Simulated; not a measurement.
# SiS2, a composed functional: a self-consistent calculation at fixed positions

Program: an electronic-structure code (development build), plane waves with its own PAW datasets. The cell is a known structure type with other elements put in, at an estimated volume. It was generated, and needn't be a real material.

## Input

Lengths are in Å, energies in eV and positions fractional. Keys for the starting density, mixing and convergence are left out.

```yaml
crystal:
  lattice:
    - [3.264266, 0.0, 0.0]
    - [-1.632133, 2.826938, 0.0]
    - [-1.632133, 0.942313, 5.483741]
  atoms:
    - { symbol: Si, position: [0.0, 0.0, 0.0] }
    - { symbol: S, position: [0.25, 0.75, 0.75] }
    - { symbol: S, position: [0.75, 0.25, 0.25] }
kpoints:
  mp_grid: { grid: [6, 6, 4], shift: [0.5, 0.5, 0.5] }
magnetization:
  spin_polarized: false
scf:
  occupations: { method: fermi_dirac }
  lower_state_search: "off"
hamiltonian:
  pseudopotentials: { kind: paw }
  xc: { exchange: r2scan, correlation: pbesol }
basis:
  ecutwfc: 500
```

## Result

- Free energy: -2460.2523 eV per cell, -820.0841 eV per atom (its zero depends on the PAW datasets)
- Energy extrapolated to zero smearing: -2460.2522 eV per cell
- Valence electrons: 16
- k-points at the start of the run: 42
- Spin: not polarised

Electrons near each atom are the smooth valence density's integral over a sphere (radii in Å: Si 1.40, S 1.32). The spheres may overlap, only waves up to 11 Å⁻¹ are summed, and the values aren't ionic charges.

| Atom | Electrons |
|---|---|
| Si 1 | 3.73 |
| S 2 | 5.51 |
| S 3 | 5.51 |

Long-wave Fourier components of the smooth valence density, as its integral over the cell times exp(-iG·r), in electrons:

| h k l | d, Å | Re | Im |
|---|---|---|---|
| 0 0 1 | 5.484 | 2.61 | 0.00 |
| 0 1 0 | 2.786 | 0.79 | 0.00 |
| 1 0 0 | 2.786 | 0.79 | 0.00 |
| 1 -1 -1 | 2.786 | 0.79 | 0.00 |
| 0 0 2 | 2.742 | -3.67 | 0.00 |
| 1 0 -1 | 2.674 | -3.63 | 0.00 |
| 0 1 1 | 2.674 | -3.63 | 0.00 |
| 1 -1 0 | 2.674 | -3.63 | 0.00 |
| 0 1 -1 | 2.330 | 3.26 | 0.00 |
| 1 0 1 | 2.330 | 3.26 | 0.00 |
| 1 -1 -2 | 2.330 | 3.26 | 0.00 |
| 1 0 -2 | 2.144 | -0.03 | 0.00 |
| 0 1 2 | 2.144 | -0.03 | 0.00 |
| 1 -1 1 | 2.144 | -0.03 | 0.00 |

This state isn't known to be the ground state.
